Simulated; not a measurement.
# Cl2Au3Cs, PBEsol: a self-consistent calculation at fixed positions

Program: an electronic-structure code (development build), plane waves with its own PAW datasets. The cell is a known structure type with other elements put in, then strained and with its atoms displaced. It was generated, and needn't be a real material.

## Input

Lengths are in Å, energies in eV and positions fractional. Keys for the starting density, mixing and convergence are left out.

```yaml
crystal:
  lattice:
    - [6.402855, 0.010574, -0.005905]
    - [-3.19227, 5.54103, -0.003295]
    - [-0.004845, -0.005918, 5.242986]
  atoms:
    - { symbol: Cl, position: [0.680385, 0.330281, 0.299763] }
    - { symbol: Cl, position: [0.348925, 0.671386, 0.721255] }
    - { symbol: Au, position: [0.489207, 0.993032, 0.01264] }
    - { symbol: Au, position: [0.007413, 0.506417, 0.008827] }
    - { symbol: Au, position: [0.494137, 0.48402, 0.983955] }
    - { symbol: Cs, position: [0.017375, 0.015509, 0.508362] }
kpoints:
  mp_grid: { grid: [3, 3, 4], shift: [0.0, 0.0, 0.5] }
magnetization:
  spin_polarized: false
scf:
  occupations: { method: gaussian, width: 0.0258 }
  lower_state_search: "off"
hamiltonian:
  pseudopotentials: { kind: paw }
  xc: pbesol
basis:
  ecutwfc: 420
```

## Result

- Free energy: -46727.2263 eV per cell, -7787.8711 eV per atom (its zero depends on the PAW datasets)
- Energy extrapolated to zero smearing: -46727.2257 eV per cell
- Valence electrons: 80
- k-points at the start of the run: 18
- Spin: not polarised

Electrons near each atom are the smooth valence density's integral over a sphere (radii in Å: Cl 1.28, Au 1.40, Cs 1.40). The spheres may overlap, only waves up to 11 Å⁻¹ are summed, and the values aren't ionic charges.

| Atom | Electrons |
|---|---|
| Cl 1 | 6.28 |
| Cl 2 | 6.36 |
| Au 3 | 17.82 |
| Au 4 | 17.80 |
| Au 5 | 17.82 |
| Cs 6 | 6.67 |

Long-wave Fourier components of the smooth valence density, as its integral over the cell times exp(-iG·r), in electrons:

| h k l | d, Å | Re | Im |
|---|---|---|---|
| 1 0 0 | 5.553 | -15.8 | -2.64 |
| 0 1 0 | 5.546 | -15.5 | -0.88 |
| 1 -1 0 | 5.537 | -16.0 | -0.96 |
| 0 0 1 | 5.243 | 39.3 | -0.05 |
| 1 0 -1 | 3.817 | -24.4 | -0.65 |
| 0 1 -1 | 3.814 | -9.83 | 2.23 |
| 1 -1 -1 | 3.808 | -9.88 | -4.80 |
| 1 0 1 | 3.807 | -9.75 | -3.87 |
| 1 -1 1 | 3.806 | -24.3 | 3.36 |
| 0 1 1 | 3.806 | -24.3 | -0.83 |
| 1 1 0 | 3.207 | -1.64 | -0.04 |
| 2 -1 0 | 3.201 | -1.75 | 0.35 |
| 1 -2 0 | 3.197 | -1.44 | 2.35 |
| 2 0 0 | 2.777 | 32.0 | 1.27 |

This state isn't known to be the ground state.
